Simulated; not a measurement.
# PdDy, PBE: a self-consistent calculation at fixed positions

Program: an electronic-structure code (development build), plane waves with its own PAW datasets. The cell matches entry 1527910 of the Crystallography Open Database, at 1.010 times its volume per atom.

## Input

Lengths are in Å, energies in eV and positions fractional. Keys for the starting density, mixing and convergence are left out.

```yaml
crystal:
  lattice:
    - [3.497474, 0.0, 0.0]
    - [0.0, 3.497474, 0.0]
    - [0.0, 0.0, 3.497474]
  atoms:
    - { symbol: Pd, position: [0.5, 0.5, 0.5] }
    - { symbol: Dy, position: [0.0, 0.0, 0.0] }
kpoints:
  mp_grid: { grid: [5, 5, 5], shift: [0.0, 0.0, 0.0] }
magnetization:
  spin_polarized: false
scf:
  occupations: { method: fermi_dirac }
  lower_state_search: "off"
hamiltonian:
  pseudopotentials: { kind: paw }
  xc: pbe
basis:
  ecutwfc: 420
```

## Result

- Free energy: -17576.2663 eV per cell, -8788.1332 eV per atom (its zero depends on the PAW datasets)
- Energy extrapolated to zero smearing: -17575.8715 eV per cell
- Valence electrons: 38
- k-points at the start of the run: 10
- Spin: not polarised

Electrons near each atom are the smooth valence density's integral over a sphere (radii in Å: Pd 1.40, Dy 1.40). The spheres may overlap, only waves up to 11 Å⁻¹ are summed, and the values aren't ionic charges.

| Atom | Electrons |
|---|---|
| Pd 1 | 17.27 |
| Dy 2 | 17.96 |

Long-wave Fourier components of the smooth valence density, as its integral over the cell times exp(-iG·r), in electrons:

| h k l | d, Å | Re | Im |
|---|---|---|---|
| 0 0 1 | 3.498 | 0.97 | 0.00 |
| 0 1 0 | 3.498 | 0.97 | 0.00 |
| 1 0 0 | 3.498 | 0.97 | 0.00 |
| 0 1 1 | 2.473 | 20.6 | 0.00 |
| 0 1 -1 | 2.473 | 20.6 | 0.00 |
| 1 0 1 | 2.473 | 20.6 | 0.00 |
| 1 0 -1 | 2.473 | 20.6 | 0.00 |
| 1 1 0 | 2.473 | 20.6 | 0.00 |
| 1 -1 0 | 2.473 | 20.6 | 0.00 |
| 1 1 1 | 2.019 | 1.39 | 0.00 |
| 1 1 -1 | 2.019 | 1.39 | 0.00 |
| 1 -1 1 | 2.019 | 1.39 | 0.00 |
| 1 -1 -1 | 2.019 | 1.39 | 0.00 |
| 0 0 2 | 1.749 | 13.1 | 0.00 |

This state isn't known to be the ground state.
